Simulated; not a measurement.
# Mn2C2O6, HSE06: a self-consistent calculation at fixed positions

Program: an electronic-structure code (development build), plane waves with its own PAW datasets. The cell matches entry 1548822 of the Crystallography Open Database, at 0.981 times its volume per atom.

## Input

Lengths are in Å, energies in eV and positions fractional. Keys for the starting density, mixing and convergence are left out.

```yaml
crystal:
  lattice:
    - [4.741749, 0.0, 0.0]
    - [-2.370874, 4.106476, 0.0]
    - [0.0, -2.737647, 5.179861]
  atoms:
    - { symbol: Mn, position: [0.0, 0.0, 0.0] }
    - { symbol: Mn, position: [0.5, 0.0, 0.5] }
    - { symbol: C, position: [0.25, 0.5, 0.75] }
    - { symbol: C, position: [0.75, 0.5, 0.25] }
    - { symbol: O, position: [0.5195, 0.5, 0.75] }
    - { symbol: O, position: [0.25, 0.7695, 0.75] }
    - { symbol: O, position: [0.9805, 0.2305, 0.75] }
    - { symbol: O, position: [0.4805, 0.5, 0.25] }
    - { symbol: O, position: [0.75, 0.2305, 0.25] }
    - { symbol: O, position: [0.0195, 0.7695, 0.25] }
kpoints:
  mp_grid: { grid: [3, 3, 2], shift: [0, 0, 0] }
magnetization:
  spin_polarized: false
scf:
  occupations: { method: fermi_dirac }
hamiltonian:
  pseudopotentials: { kind: paw }
  xc: hse06
basis:
  ecutwfc: 420
```

## Result

The hybrid ran on the mesh above. Its free energy and density were then corrected to a 5×5×4 mesh, by adding the change that a PBE run showed between the two meshes.

- Free energy: -11694.5968 eV per cell, -1169.4597 eV per atom (its zero depends on the PAW datasets)
- Valence electrons: 74
- k-points at the start of the run: 8
- Spin: not polarised

Electrons near each atom are the smooth valence density's integral over a sphere (radii in Å: Mn 1.40, C 1.06, O 0.95). The spheres may overlap, only waves up to 11 Å⁻¹ are summed, and the values aren't ionic charges.

| Atom | Electrons |
|---|---|
| Mn 1 | 14.17 |
| Mn 2 | 14.17 |
| C 3 | 6.04 |
| C 4 | 6.04 |
| O 5 | 6.00 |
| O 6 | 6.00 |
| O 7 | 6.00 |
| O 8 | 6.00 |
| O 9 | 6.00 |
| O 10 | 6.00 |

Long-wave Fourier components of the smooth valence density, as its integral over the cell times exp(-iG·r), in electrons:

| h k l | d, Å | Re | Im |
|---|---|---|---|
| 1 -1 1 | 3.631 | 10.6 | 0.00 |
| 1 0 -1 | 3.631 | 10.6 | 0.00 |
| 0 1 0 | 3.631 | 10.6 | 0.00 |
| 0 1 -2 | 2.822 | 30.1 | 0.00 |
| 1 0 1 | 2.822 | 30.1 | 0.00 |
| 1 -1 -1 | 2.822 | 30.1 | 0.00 |
| 0 0 2 | 2.590 | -8.58 | 0.00 |
| 2 -1 0 | 2.371 | 11.3 | 0.00 |
| 1 -2 1 | 2.371 | 11.3 | 0.00 |
| 1 1 -1 | 2.371 | 11.3 | 0.00 |
| 1 1 -2 | 2.156 | -14.8 | 0.00 |
| 1 -2 2 | 2.156 | 14.8 | 0.00 |
| 2 -1 1 | 2.156 | -14.8 | 0.00 |
| 2 -1 -1 | 2.156 | 14.8 | 0.00 |

This state isn't known to be the ground state.
